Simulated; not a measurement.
# SrFeO2, r2SCAN0: a self-consistent calculation at fixed positions

Program: an electronic-structure code (development build), plane waves with its own PAW datasets. The cell is strained, with displaced atoms. It was generated, and needn't be a real material.

## Input

Lengths are in Å, energies in eV and positions fractional. Keys for the starting density, mixing and convergence are left out.

```yaml
crystal:
  lattice:
    - [4.141394, -0.016394, 0.021269]
    - [-0.016394, 3.938129, -0.028343]
    - [0.018518, -0.024677, 3.412246]
  atoms:
    - { symbol: Sr, position: [0.497704, 0.498957, 0.508557] }
    - { symbol: Fe, position: [0.00713, 0.989581, 0.996828], spin: 4.0 }
    - { symbol: O, position: [0.489575, 0.994191, 0.000821] }
    - { symbol: O, position: [0.00654, 0.504513, 0.994788] }
kpoints:
  mp_grid: { grid: [4, 5, 5], shift: [0, 0, 0] }
magnetization:
  spin_polarized: true
scf:
  occupations: { method: fermi_dirac, width: 0.1264 }
hamiltonian:
  pseudopotentials: { kind: paw }
  xc: r2scan0
basis:
  ecutwfc: 500
```

## Result

- Free energy: -9179.2525 eV per cell, -2294.8131 eV per atom (its zero depends on the PAW datasets)
- Energy extrapolated to zero smearing: -9179.2524 eV per cell
- Valence electrons: 38
- k-points at the start of the run: 51
- Spin: collinear
- Total spin moment of the cell: about 4.0 μB

Electrons near each atom are the smooth valence density's integral over a sphere (radii in Å: Sr 1.40, Fe 1.40, O 0.95). The spheres may overlap, only waves up to 11 Å⁻¹ are summed, and the values aren't ionic charges. The spin moments are the program's own, from other spheres that don't overlap.

| Atom | Electrons | Spin moment, μB |
|---|---|---|
| Sr 1 | 8.09 | -0.01 |
| Fe 2 | 15.61 | 3.44 |
| O 3 | 5.75 | 0.14 |
| O 4 | 5.77 | 0.14 |

Long-wave Fourier components of the smooth valence density, as the integral over the cell of the density times exp(-iG·r), in electrons:

| h k l | d, Å | Re | Im |
|---|---|---|---|
| 1 0 0 | 4.141 | 6.60 | -1.25 |
| 0 1 0 | 3.938 | 6.61 | 1.15 |
| 0 0 1 | 3.412 | 16.5 | 0.66 |
| 1 -1 0 | 2.865 | 6.44 | -1.28 |
| 1 1 0 | 2.842 | 6.50 | 0.17 |
| 1 0 1 | 2.647 | 14.4 | -0.70 |
| 1 0 -1 | 2.620 | 14.2 | -1.00 |
| 0 1 -1 | 2.597 | 14.1 | 1.12 |
| 0 1 1 | 2.560 | 13.9 | 0.80 |
| 1 -1 1 | 2.213 | -0.70 | -0.85 |
| 1 1 -1 | 2.187 | -0.55 | -0.22 |
| 1 1 1 | 2.180 | -0.55 | 0.26 |
| 1 -1 -1 | 2.175 | -0.62 | -1.30 |
| 2 0 0 | 2.071 | 17.7 | -0.56 |

This state isn't known to be the ground state. A hybrid can settle in a wrong state on a partly filled d or f shell, so these values are doubtful.
